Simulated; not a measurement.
# Mn4Dy2Si4, PBE: a self-consistent calculation at fixed positions

Program: an electronic-structure code (development build), plane waves with its own PAW datasets. The cell is strained, with displaced atoms. It was generated, and needn't be a real material.

## Input

Lengths are in Å, energies in eV and positions fractional. Keys for the starting density, mixing and convergence are left out.

```yaml
crystal:
  lattice:
    - [-1.970056, 1.972962, 5.210733]
    - [3.960849, -0.017166, 0.014217]
    - [-0.034331, 7.873082, -0.005839]
  atoms:
    - { symbol: Mn, position: [0.5084, 0.307301, 0.641093] }
    - { symbol: Mn, position: [0.497588, 0.336494, 0.122683] }
    - { symbol: Mn, position: [0.498057, 0.746436, 0.866833] }
    - { symbol: Mn, position: [0.497882, 0.772306, 0.368219] }
    - { symbol: Dy, position: [0.958333, 0.988334, 0.014274] }
    - { symbol: Dy, position: [0.96999, 0.976929, 0.485429] }
    - { symbol: Si, position: [0.776826, 0.378565, 0.302965] }
    - { symbol: Si, position: [0.742281, 0.337399, 0.810518] }
    - { symbol: Si, position: [0.266946, 0.598725, 0.18246] }
    - { symbol: Si, position: [0.252516, 0.714379, 0.674311] }
kpoints:
  mp_grid: { grid: [4, 5, 3], shift: [0.0, 0.5, 0.0] }
magnetization:
  spin_polarized: true
scf:
  occupations: { method: fermi_dirac }
hamiltonian:
  pseudopotentials: { kind: paw }
  xc: pbe
basis:
  ecutwfc: 420
```

## Result

- Free energy: -39352.5529 eV per cell, -3935.2553 eV per atom (its zero depends on the PAW datasets)
- Energy extrapolated to zero smearing: -39352.3081 eV per cell
- Valence electrons: 116
- k-points at the start of the run: 31
- Spin: collinear
- Total spin moment of the cell: about 16.1 μB

Electrons near each atom are the smooth valence density's integral over a sphere (radii in Å: Mn 1.40, Dy 1.40, Si 1.40). The spheres may overlap, only waves up to 11 Å⁻¹ are summed, and the values aren't ionic charges. The spin moments are the program's own, from other spheres that don't overlap.

| Atom | Electrons | Spin moment, μB |
|---|---|---|
| Mn 1 | 14.85 | 1.65 |
| Mn 2 | 15.08 | 1.30 |
| Mn 3 | 14.87 | 1.73 |
| Mn 4 | 14.81 | 1.77 |
| Dy 5 | 17.83 | 4.70 |
| Dy 6 | 17.84 | 4.70 |
| Si 7 | 3.67 | -0.07 |
| Si 8 | 3.84 | -0.05 |
| Si 9 | 4.34 | -0.03 |
| Si 10 | 3.64 | -0.07 |

Long-wave Fourier components of the smooth valence density, as the integral over the cell of the density times exp(-iG·r), in electrons:

| h k l | d, Å | Re | Im |
|---|---|---|---|
| 0 0 1 | 7.370 | 1.11 | -2.26 |
| 1 0 0 | 5.219 | -20.2 | 7.61 |
| 1 0 1 | 5.210 | -1.69 | -3.49 |
| 0 1 0 | 3.712 | 15.7 | 5.46 |
| 1 -1 0 | 3.694 | 31.1 | 5.42 |
| 1 0 -1 | 3.691 | -1.32 | 4.42 |
| 0 0 2 | 3.685 | 19.2 | -0.28 |
| 1 0 2 | 3.682 | 27.5 | 6.00 |
| 1 -1 1 | 3.496 | 6.28 | -1.06 |
| 0 1 1 | 3.480 | -1.89 | -3.37 |
| 0 1 -1 | 3.172 | -4.23 | 0.11 |
| 1 -1 -1 | 3.138 | 0.88 | 5.23 |
| 1 -1 2 | 2.804 | -11.0 | -6.93 |
| 2 0 1 | 2.788 | 2.65 | 1.21 |

This state isn't known to be the ground state. An open f shell has many self-consistent states, and a run often ends in a higher one.
